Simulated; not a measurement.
# Y2Sb2Pd2, PBE: a self-consistent calculation at fixed positions

Program: an electronic-structure code (development build), plane waves with its own PAW datasets. The cell is disordered. It was generated, and needn't be a real material.

## Input

Lengths are in Å, energies in eV and positions fractional. Keys for the starting density, mixing and convergence are left out.

```yaml
crystal:
  lattice:
    - [5.471185, 0.268479, -0.465656]
    - [-0.054174, 5.421462, -0.540044]
    - [0.032361, -0.928569, 5.107356]
  atoms:
    - { symbol: "Y", position: [0.216032, 0.91778, 0.296154] }
    - { symbol: "Y", position: [0.540885, 0.289354, 0.066081] }
    - { symbol: Sb, position: [0.806318, 0.681828, 0.902213] }
    - { symbol: Sb, position: [0.732652, 0.78527, 0.430432] }
    - { symbol: Pd, position: [0.251186, 0.501791, 0.600864] }
    - { symbol: Pd, position: [0.026683, 0.167803, 0.835256] }
kpoints:
  mp_grid: { grid: [4, 4, 4], shift: [0.0, 0.5, 0.5] }
magnetization:
  spin_polarized: false
scf:
  occupations: { method: fermi_dirac }
  lower_state_search: "off"
hamiltonian:
  pseudopotentials: { kind: paw }
  xc: pbe
basis:
  ecutwfc: 420
```

## Result

- Free energy: -34613.2962 eV per cell, -5768.8827 eV per atom (its zero depends on the PAW datasets)
- Energy extrapolated to zero smearing: -34613.2255 eV per cell
- Valence electrons: 88
- k-points at the start of the run: 32
- Spin: not polarised

Electrons near each atom are the smooth valence density's integral over a sphere (radii in Å: Y 1.40, Sb 1.40, Pd 1.40). The spheres may overlap, only waves up to 11 Å⁻¹ are summed, and the values aren't ionic charges.

| Atom | Electrons |
|---|---|
| Y 1 | 8.92 |
| Y 2 | 8.85 |
| Sb 3 | 13.29 |
| Sb 4 | 13.38 |
| Pd 5 | 17.12 |
| Pd 6 | 17.22 |

Long-wave Fourier components of the smooth valence density, as the integral over the cell of the density times exp(-iG·r), in electrons:

| h k l | d, Å | Re | Im |
|---|---|---|---|
| 1 0 0 | 5.476 | 12.0 | -0.36 |
| 0 1 0 | 5.236 | -5.15 | 5.96 |
| 0 0 1 | 4.976 | -0.65 | 13.1 |
| 0 1 -1 | 4.229 | -4.29 | -4.05 |
| 1 1 0 | 3.831 | -8.52 | 2.02 |
| 1 0 -1 | 3.830 | 1.53 | -3.46 |
| 1 -1 0 | 3.739 | 23.9 | 7.30 |
| 1 0 1 | 3.551 | 8.02 | 25.9 |
| 1 1 -1 | 3.492 | 2.98 | -9.61 |
| 1 -1 1 | 3.218 | -15.8 | -8.60 |
| 0 1 1 | 3.197 | 13.8 | -21.8 |
| 1 -1 -1 | 2.803 | 17.3 | -22.3 |
| 2 0 0 | 2.738 | -14.9 | -4.15 |
| 1 1 1 | 2.721 | 4.99 | -12.2 |

This state isn't known to be the ground state.
